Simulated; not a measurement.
# K3Zn2As4, a composed functional: a self-consistent calculation at fixed positions

Program: an electronic-structure code (development build), plane waves with its own PAW datasets. The cell is a known structure type with other elements put in, at an estimated volume, with no exact symmetry. It was generated, and needn't be a real material.

## Input

Lengths are in Å, energies in eV and positions fractional. Keys for the starting density, mixing and convergence are left out.

```yaml
crystal:
  lattice:
    - [0.02004901, 4.6112519, -0.01159121]
    - [8.65709733, -2.26791904, 0.01852385]
    - [2.90038388, 0.0297857, -6.85137757]
  atoms:
    - { symbol: K, position: [0.149545, 0.280712, 0.418443] }
    - { symbol: K, position: [0.860033, 0.717767, 0.571266] }
    - { symbol: K, position: [0.01313, 0.994118, 0.00432] }
    - { symbol: Zn, position: [0.331622, 0.656173, 0.961119] }
    - { symbol: Zn, position: [0.669719, 0.328261, 0.040436] }
    - { symbol: As, position: [0.219334, 0.420077, 0.833833] }
    - { symbol: As, position: [0.815978, 0.588069, 0.149106] }
    - { symbol: As, position: [0.501398, 0.971578, 0.676255] }
    - { symbol: As, position: [0.505536, 0.019033, 0.320324] }
kpoints:
  mp_grid: { grid: [4, 3, 3], shift: [0.5, 0.0, 0.0] }
magnetization:
  spin_polarized: false
scf:
  occupations: { method: gaussian, width: 0.0554 }
  lower_state_search: "off"
hamiltonian:
  pseudopotentials: { kind: paw }
  xc: { exchange: r2scan, correlation: pbe }
basis:
  ecutwfc: 500
```

## Result

- Free energy: -30736.3997 eV per cell, -3415.1555 eV per atom (its zero depends on the PAW datasets)
- Energy extrapolated to zero smearing: -30736.3926 eV per cell
- Valence electrons: 111
- k-points at the start of the run: 18
- Spin: not polarised

Electrons near each atom are the smooth valence density's integral over a sphere (radii in Å: K 1.40, Zn 1.40, As 1.40). The spheres may overlap, only waves up to 11 Å⁻¹ are summed, and the values aren't ionic charges.

| Atom | Electrons |
|---|---|
| K 1 | 7.83 |
| K 2 | 7.83 |
| K 3 | 7.84 |
| Zn 4 | 11.09 |
| Zn 5 | 11.02 |
| As 6 | 13.93 |
| As 7 | 13.95 |
| As 8 | 13.88 |
| As 9 | 13.91 |

Long-wave Fourier components of the smooth valence density, as its integral over the cell times exp(-iG·r), in electrons:

| h k l | d, Å | Re | Im |
|---|---|---|---|
| 0 1 0 | 7.986 | -3.27 | 1.16 |
| 0 0 1 | 6.856 | 18.5 | -0.07 |
| 0 1 1 | 6.628 | -29.1 | -1.44 |
| 1 0 0 | 4.437 | -12.3 | -1.02 |
| 1 -1 0 | 4.423 | -13.6 | 0.22 |
| 0 1 -1 | 4.422 | -20.3 | 1.50 |
| 0 2 1 | 4.240 | -13.0 | -0.78 |
| 0 2 0 | 3.993 | 19.7 | 0.20 |
| 1 0 1 | 3.933 | 23.1 | -2.07 |
| 1 -1 -1 | 3.904 | 24.3 | -3.40 |
| 0 1 2 | 3.716 | 5.21 | 0.78 |
| 1 -1 1 | 3.554 | -18.1 | 0.12 |
| 1 0 -1 | 3.547 | -13.3 | 1.80 |
| 1 1 1 | 3.503 | 21.0 | 2.35 |

This state isn't known to be the ground state.
